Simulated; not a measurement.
# Ir2Tb4C6, PBE: a self-consistent calculation at fixed positions

Program: an electronic-structure code (development build), plane waves with its own PAW datasets. The cell is a known structure type with other elements put in, then strained and with its atoms displaced. It was generated, and needn't be a real material.

## Input

Lengths are in Å, energies in eV and positions fractional. Keys for the starting density, mixing and convergence are left out.

```yaml
crystal:
  lattice:
    - [5.075297, 4.7e-05, 0.030312]
    - [-2.537608, 4.319603, -0.104317]
    - [0.046394, -0.157574, 7.676773]
  atoms:
    - { symbol: Ir, position: [0.988603, 0.986454, 0.994195] }
    - { symbol: Ir, position: [0.005667, 0.016464, 0.508179] }
    - { symbol: Tb, position: [0.679338, 0.345628, 0.55666] }
    - { symbol: Tb, position: [0.323251, 0.659761, 0.058574] }
    - { symbol: Tb, position: [0.674416, 0.336934, 0.94478] }
    - { symbol: Tb, position: [0.334896, 0.674451, 0.44577] }
    - { symbol: C, position: [0.310744, 0.144649, 0.249843] }
    - { symbol: C, position: [0.149945, 0.316297, 0.751184] }
    - { symbol: C, position: [0.832496, 0.172011, 0.255699] }
    - { symbol: C, position: [0.688154, 0.832882, 0.759761] }
    - { symbol: C, position: [0.839947, 0.676683, 0.254659] }
    - { symbol: C, position: [0.145557, 0.840964, 0.748368] }
kpoints:
  mp_grid: { grid: [4, 4, 3], shift: [0.0, 0.5, 0.0] }
magnetization:
  spin_polarized: false
scf:
  occupations: { method: fermi_dirac }
  lower_state_search: "off"
hamiltonian:
  pseudopotentials: { kind: paw }
  xc: pbe
basis:
  ecutwfc: 420
```

## Result

- Free energy: -65120.2673 eV per cell, -5426.6889 eV per atom (its zero depends on the PAW datasets)
- Energy extrapolated to zero smearing: -65118.8921 eV per cell
- Valence electrons: 134
- k-points at the start of the run: 24
- Spin: not polarised

Electrons near each atom are the smooth valence density's integral over a sphere (radii in Å: Ir 1.40, Tb 1.40, C 1.06). The spheres may overlap, only waves up to 11 Å⁻¹ are summed, and the values aren't ionic charges.

| Atom | Electrons |
|---|---|
| Ir 1 | 16.09 |
| Ir 2 | 16.08 |
| Tb 3 | 17.09 |
| Tb 4 | 17.07 |
| Tb 5 | 17.09 |
| Tb 6 | 17.07 |
| C 7 | 3.33 |
| C 8 | 3.39 |
| C 9 | 3.32 |
| C 10 | 3.41 |
| C 11 | 3.33 |
| C 12 | 3.40 |

Long-wave Fourier components of the smooth valence density, as its integral over the cell times exp(-iG·r), in electrons:

| h k l | d, Å | Re | Im |
|---|---|---|---|
| 0 0 1 | 7.671 | -0.12 | 1.26 |
| 1 0 0 | 4.376 | 3.57 | 1.33 |
| 1 -1 0 | 4.374 | -0.55 | -0.01 |
| 0 1 0 | 4.317 | -0.68 | 0.61 |
| 1 -1 1 | 3.852 | 11.8 | 1.36 |
| 0 0 2 | 3.836 | 48.7 | -0.41 |
| 0 1 -1 | 3.830 | -12.0 | 0.66 |
| 1 0 -1 | 3.818 | 12.9 | -1.02 |
| 1 0 1 | 3.784 | -12.2 | 2.66 |
| 1 -1 -1 | 3.750 | -11.3 | -2.67 |
| 0 1 1 | 3.698 | 11.1 | 1.87 |
| 1 -1 2 | 2.930 | -1.39 | 0.61 |
| 0 1 -2 | 2.928 | -1.37 | -0.92 |
| 1 0 -2 | 2.900 | 1.20 | 1.20 |

This state isn't known to be the ground state.
